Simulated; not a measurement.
# Sn2Ca4N2, PBE: a self-consistent calculation at fixed positions

Program: an electronic-structure code (development build), plane waves with its own PAW datasets. The cell is a known structure type with other elements put in, then strained and with its atoms displaced. It was generated, and needn't be a real material.

## Input

Lengths are in Å, energies in eV and positions fractional. Keys for the starting density, mixing and convergence are left out.

```yaml
crystal:
  lattice:
    - [3.501717, 0.004221, -0.031462]
    - [1.738786, -10.16002, 0.254647]
    - [0.044262, 0.132994, -5.182386]
  atoms:
    - { symbol: Sn, position: [0.033609, 0.936939, 0.743274] }
    - { symbol: Sn, position: [0.990788, 0.071511, 0.243715] }
    - { symbol: Ca, position: [0.21528, 0.563528, 0.749033] }
    - { symbol: Ca, position: [0.813532, 0.428919, 0.245003] }
    - { symbol: "N", position: [0.799547, 0.402988, 0.756877] }
    - { symbol: "N", position: [0.172506, 0.597629, 0.235441] }
    - { symbol: Ca, position: [0.390457, 0.229054, 0.760278] }
    - { symbol: Ca, position: [0.634225, 0.772028, 0.258891] }
kpoints:
  mp_grid: { grid: [5, 2, 4], shift: [0.0, 0.5, 0.5] }
magnetization:
  spin_polarized: false
scf:
  occupations: { method: fermi_dirac }
  lower_state_search: "off"
hamiltonian:
  pseudopotentials: { kind: paw }
  xc: pbe
basis:
  ecutwfc: 420
```

## Result

- Free energy: -20089.1814 eV per cell, -2511.1477 eV per atom (its zero depends on the PAW datasets)
- Energy extrapolated to zero smearing: -20089.1429 eV per cell
- Valence electrons: 78
- k-points at the start of the run: 20
- Spin: not polarised

Electrons near each atom are the smooth valence density's integral over a sphere (radii in Å: Sn 1.40, Ca 1.40, N 1.02). The spheres may overlap, only waves up to 11 Å⁻¹ are summed, and the values aren't ionic charges.

| Atom | Electrons |
|---|---|
| Sn 1 | 12.23 |
| Sn 2 | 12.23 |
| Ca 3 | 8.60 |
| Ca 4 | 8.59 |
| N 5 | 4.68 |
| N 6 | 4.67 |
| Ca 7 | 8.50 |
| Ca 8 | 8.50 |

Long-wave Fourier components of the smooth valence density, as its integral over the cell times exp(-iG·r), in electrons:

| h k l | d, Å | Re | Im |
|---|---|---|---|
| 0 1 0 | 10.152 | 1.48 | -1.04 |
| 0 0 1 | 5.176 | 0.85 | 0.02 |
| 0 2 0 | 5.076 | 13.5 | -0.22 |
| 0 1 -1 | 4.712 | -5.74 | -1.27 |
| 0 1 1 | 4.517 | 4.24 | -1.22 |
| 0 2 -1 | 3.723 | 9.13 | -2.07 |
| 0 2 1 | 3.533 | -8.39 | 0.42 |
| 1 0 0 | 3.451 | 16.0 | -0.76 |
| 1 1 0 | 3.449 | 10.8 | -0.96 |
| 0 3 0 | 3.384 | -1.33 | -0.64 |
| 1 -1 0 | 3.112 | 6.95 | -0.91 |
| 1 2 0 | 3.108 | 7.00 | -2.34 |
| 1 0 1 | 2.907 | 14.1 | -2.55 |
| 0 3 -1 | 2.903 | 28.9 | -0.57 |

This state isn't known to be the ground state.
